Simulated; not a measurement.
# Rh2PbHf, a composed functional: a self-consistent calculation at fixed positions

Program: an electronic-structure code (development build), plane waves with its own PAW datasets. The cell is a known structure type with other elements put in, then strained and with its atoms displaced. It was generated, and needn't be a real material.

## Input

Lengths are in Å, energies in eV and positions fractional. Keys for the starting density, mixing and convergence are left out.

```yaml
crystal:
  lattice:
    - [0.016147, 3.470416, 3.359985]
    - [3.143548, 0.145395, 3.230737]
    - [3.226723, 3.424344, 0.062219]
  atoms:
    - { symbol: Rh, position: [0.137422, 0.258442, 0.26543] }
    - { symbol: Rh, position: [0.744869, 0.749987, 0.744449] }
    - { symbol: Pb, position: [0.42352, 0.564571, 0.552318] }
    - { symbol: Hf, position: [0.977264, 0.04795, 0.983498] }
kpoints:
  mp_grid: { grid: [5, 5, 5], shift: [0.0, 0.0, 0.5] }
magnetization:
  spin_polarized: false
scf:
  occupations: { method: fermi_dirac }
  lower_state_search: "off"
hamiltonian:
  pseudopotentials: { kind: paw }
  xc: { exchange: r2scan, correlation: pbesol }
basis:
  ecutwfc: 500
```

## Result

- Free energy: -40528.3623 eV per cell, -10132.0906 eV per atom (its zero depends on the PAW datasets)
- Energy extrapolated to zero smearing: -40528.3261 eV per cell
- Valence electrons: 74
- k-points at the start of the run: 63
- Spin: not polarised

Electrons near each atom are the smooth valence density's integral over a sphere (radii in Å: Rh 1.40, Pb 1.40, Hf 1.40). The spheres may overlap, only waves up to 11 Å⁻¹ are summed, and the values aren't ionic charges.

| Atom | Electrons |
|---|---|
| Rh 1 | 16.56 |
| Rh 2 | 16.49 |
| Pb 3 | 12.37 |
| Hf 4 | 24.11 |

Long-wave Fourier components of the smooth valence density, as its integral over the cell times exp(-iG·r), in electrons:

| h k l | d, Å | Re | Im |
|---|---|---|---|
| 1 1 1 | 3.854 | 4.97 | -0.69 |
| 1 0 0 | 3.832 | 19.4 | 1.59 |
| 0 0 1 | 3.767 | 9.27 | 5.07 |
| 0 1 0 | 3.639 | 9.65 | -2.22 |
| 1 0 1 | 3.369 | 4.95 | -1.74 |
| 1 1 0 | 3.260 | 5.56 | -9.74 |
| 0 1 1 | 3.175 | 1.06 | -7.60 |
| 2 1 1 | 2.414 | 31.5 | 11.7 |
| 1 1 2 | 2.348 | 34.7 | 2.24 |
| 1 0 -1 | 2.300 | 31.6 | 10.3 |
| 0 1 -1 | 2.277 | 34.1 | -5.80 |
| 1 -1 0 | 2.276 | 29.8 | 15.9 |
| 1 2 1 | 2.250 | 31.7 | -3.56 |
| 2 1 2 | 2.062 | 13.3 | 7.07 |

This state isn't known to be the ground state.
